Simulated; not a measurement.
# CsCl, PBE: a self-consistent calculation at fixed positions

Program: an electronic-structure code (development build), plane waves with its own PAW datasets. The cell is a known structure type with other elements put in, at an estimated volume. It was generated, and needn't be a real material.

## Input

Lengths are in Å, energies in eV and positions fractional. Keys for the starting density, mixing and convergence are left out.

```yaml
crystal:
  lattice:
    - [4.235211, 0.0, 0.0]
    - [0.0, 4.235211, 0.0]
    - [0.0, 0.0, 4.235211]
  atoms:
    - { symbol: Cs, position: [0.0, 0.0, 0.0] }
    - { symbol: Cl, position: [0.5, 0.5, 0.5] }
kpoints:
  mp_grid: { grid: [4, 4, 4], shift: [0.0, 0.0, 0.0] }
magnetization:
  spin_polarized: false
scf:
  occupations: { method: fermi_dirac }
  lower_state_search: "off"
hamiltonian:
  pseudopotentials: { kind: paw }
  xc: pbe
basis:
  ecutwfc: 420
```

## Result

- Free energy: -6754.1323 eV per cell, -3377.0661 eV per atom (its zero depends on the PAW datasets)
- Energy extrapolated to zero smearing: -6754.1323 eV per cell
- Valence electrons: 16
- k-points at the start of the run: 10
- Spin: not polarised

Electrons near each atom are the smooth valence density's integral over a sphere (radii in Å: Cs 1.40, Cl 1.28). The spheres may overlap, only waves up to 11 Å⁻¹ are summed, and the values aren't ionic charges.

| Atom | Electrons |
|---|---|
| Cs 1 | 6.68 |
| Cl 2 | 6.19 |

Long-wave Fourier components of the smooth valence density, as its integral over the cell times exp(-iG·r), in electrons:

| h k l | d, Å | Re | Im |
|---|---|---|---|
| 0 0 1 | 4.235 | -0.18 | 0.00 |
| 0 1 0 | 4.235 | -0.18 | 0.00 |
| 1 0 0 | 4.235 | -0.18 | 0.00 |
| 0 1 1 | 2.995 | 6.53 | 0.00 |
| 0 1 -1 | 2.995 | 6.53 | 0.00 |
| 1 0 1 | 2.995 | 6.53 | 0.00 |
| 1 0 -1 | 2.995 | 6.53 | 0.00 |
| 1 1 0 | 2.995 | 6.53 | 0.00 |
| 1 -1 0 | 2.995 | 6.53 | 0.00 |
| 1 1 1 | 2.445 | -0.63 | 0.00 |
| 1 1 -1 | 2.445 | -0.63 | 0.00 |
| 1 -1 1 | 2.445 | -0.63 | 0.00 |
| 1 -1 -1 | 2.445 | -0.63 | 0.00 |
| 0 0 2 | 2.118 | 2.53 | 0.00 |

This state isn't known to be the ground state.
